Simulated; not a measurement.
# Nb4Cr8, r2SCAN: a self-consistent calculation at fixed positions

Program: an electronic-structure code (development build), plane waves with its own PAW datasets. The cell is strained, with displaced atoms. It was generated, and needn't be a real material.

## Input

Lengths are in Å, energies in eV and positions fractional. Keys for the starting density, mixing and convergence are left out.

```yaml
crystal:
  lattice:
    - [-3.5158, 7.448587, 3.38571]
    - [3.648518, -0.066951, 3.652331]
    - [3.435216, 3.610826, 0.146351]
  atoms:
    - { symbol: Nb, position: [0.00416, 0.935944, 0.088308] }
    - { symbol: Nb, position: [0.505075, 0.545671, 0.954553] }
    - { symbol: Nb, position: [0.112453, 0.341797, 0.281267] }
    - { symbol: Nb, position: [0.587417, 0.854097, 0.279981] }
    - { symbol: Cr, position: [0.292591, 0.951205, 0.632123] }
    - { symbol: Cr, position: [0.823259, 0.459302, 0.635129] }
    - { symbol: Cr, position: [0.045835, 0.696301, 0.631427] }
    - { symbol: Cr, position: [0.55546, 0.158188, 0.669355] }
    - { symbol: Cr, position: [0.315582, 0.959217, 0.075447] }
    - { symbol: Cr, position: [0.802687, 0.465944, 0.097499] }
    - { symbol: Cr, position: [0.298342, 0.393922, 0.650075] }
    - { symbol: Cr, position: [0.82696, 0.934997, 0.629555] }
kpoints:
  mp_grid: { grid: [3, 4, 5], shift: [0.5, 0.5, 0.5] }
magnetization:
  spin_polarized: false
scf:
  occupations: { method: fermi_dirac }
  lower_state_search: "off"
hamiltonian:
  pseudopotentials: { kind: paw }
  xc: r2scan
basis:
  ecutwfc: 500
```

## Result

- Free energy: -45310.5575 eV per cell, -3775.8798 eV per atom (its zero depends on the PAW datasets)
- Energy extrapolated to zero smearing: -45310.3456 eV per cell
- Valence electrons: 164
- k-points at the start of the run: 30
- Spin: not polarised

Electrons near each atom are the smooth valence density's integral over a sphere (radii in Å: Nb 1.40, Cr 1.40). The spheres may overlap, only waves up to 11 Å⁻¹ are summed, and the values aren't ionic charges.

| Atom | Electrons |
|---|---|
| Nb 1 | 11.46 |
| Nb 2 | 11.26 |
| Nb 3 | 11.25 |
| Nb 4 | 11.24 |
| Cr 5 | 13.75 |
| Cr 6 | 13.89 |
| Cr 7 | 14.01 |
| Cr 8 | 13.81 |
| Cr 9 | 14.07 |
| Cr 10 | 13.80 |
| Cr 11 | 13.74 |
| Cr 12 | 13.86 |

Long-wave Fourier components of the smooth valence density, as its integral over the cell times exp(-iG·r), in electrons:

| h k l | d, Å | Re | Im |
|---|---|---|---|
| 1 0 0 | 8.121 | 2.72 | -2.11 |
| 0 1 0 | 4.349 | 3.95 | 5.64 |
| 1 0 1 | 4.308 | -6.19 | -5.10 |
| 0 1 1 | 4.289 | 0.12 | 0.82 |
| 1 -1 0 | 4.279 | -6.45 | -22.4 |
| 1 1 1 | 4.176 | -11.9 | -20.0 |
| 2 0 0 | 4.061 | -6.88 | 14.0 |
| 0 0 1 | 3.943 | -10.2 | 20.3 |
| 2 0 1 | 3.682 | -9.08 | -5.49 |
| 1 1 0 | 3.504 | -10.4 | -5.25 |
| 1 -1 -1 | 3.498 | -9.64 | -2.55 |
| 2 -1 0 | 3.396 | 3.39 | -10.6 |
| 2 1 1 | 3.321 | 1.84 | -3.92 |
| 1 0 -1 | 3.085 | -6.84 | 4.17 |

This state isn't known to be the ground state.
